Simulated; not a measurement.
# LaGa6LiRu, a composed functional: a self-consistent calculation at fixed positions

Program: an electronic-structure code (development build), plane waves with its own PAW datasets. The cell is a stack of two films. It was generated, and needn't be a real material.

## Input

Lengths are in Å, energies in eV and positions fractional. Keys for the starting density, mixing and convergence are left out.

```yaml
crystal:
  lattice:
    - [4.467767, 0.018703, -0.011484]
    - [0.018703, 4.503245, 0.021803]
    - [-0.024068, 0.045695, 9.350536]
  atoms:
    - { symbol: La, position: [0.39882, 0.201148, 0.379891] }
    - { symbol: Ga, position: [0.872688, 0.203497, 0.084916] }
    - { symbol: Ga, position: [0.326209, 0.71644, 0.069272] }
    - { symbol: Ga, position: [0.885325, 0.69328, 0.521432] }
    - { symbol: Ga, position: [0.813978, 0.698441, 0.205953] }
    - { symbol: Ga, position: [0.982796, 0.335679, 0.732736] }
    - { symbol: Ga, position: [0.46044, 0.782412, 0.714804] }
    - { symbol: Li, position: [0.468505, 0.253096, 0.901069] }
    - { symbol: Ru, position: [0.9934, 0.774888, 0.883556] }
kpoints:
  mp_grid: { grid: [4, 4, 2], shift: [0.5, 0.5, 0.0] }
magnetization:
  spin_polarized: false
scf:
  occupations: { method: fermi_dirac }
  lower_state_search: "off"
hamiltonian:
  pseudopotentials: { kind: paw }
  xc: { exchange: r2scan, correlation: pbesol }
basis:
  ecutwfc: 500
```

## Result

- Free energy: -35152.3453 eV per cell, -3905.8161 eV per atom (its zero depends on the PAW datasets)
- Energy extrapolated to zero smearing: -35152.2776 eV per cell
- Valence electrons: 108
- k-points at the start of the run: 16
- Spin: not polarised

Electrons near each atom are the smooth valence density's integral over a sphere (radii in Å: La 1.40, Ga 1.40, Li 1.40, Ru 1.40). The spheres may overlap, only waves up to 11 Å⁻¹ are summed, and the values aren't ionic charges.

| Atom | Electrons |
|---|---|
| La 1 | 8.08 |
| Ga 2 | 12.01 |
| Ga 3 | 12.21 |
| Ga 4 | 11.94 |
| Ga 5 | 12.14 |
| Ga 6 | 11.99 |
| Ga 7 | 11.89 |
| Li 8 | 2.78 |
| Ru 9 | 15.18 |

Long-wave Fourier components of the smooth valence density, as its integral over the cell times exp(-iG·r), in electrons:

| h k l | d, Å | Re | Im |
|---|---|---|---|
| 0 0 1 | 9.350 | 15.4 | 7.77 |
| 0 0 2 | 4.675 | -4.40 | -11.8 |
| 0 1 0 | 4.503 | -5.79 | 26.0 |
| 1 0 0 | 4.468 | 20.4 | 9.99 |
| 0 1 1 | 4.073 | -0.74 | 2.44 |
| 0 1 -1 | 4.042 | 7.66 | 4.66 |
| 1 0 -1 | 4.039 | -0.23 | -9.20 |
| 1 0 1 | 4.023 | 14.1 | 2.75 |
| 0 1 2 | 3.259 | 6.96 | 7.05 |
| 1 0 -2 | 3.238 | -4.16 | -3.32 |
| 0 1 -2 | 3.228 | -1.56 | -2.45 |
| 1 0 2 | 3.222 | 11.1 | -2.06 |
| 1 1 0 | 3.185 | -6.28 | -5.00 |
| 1 -1 0 | 3.158 | -7.51 | -0.74 |

This state isn't known to be the ground state.
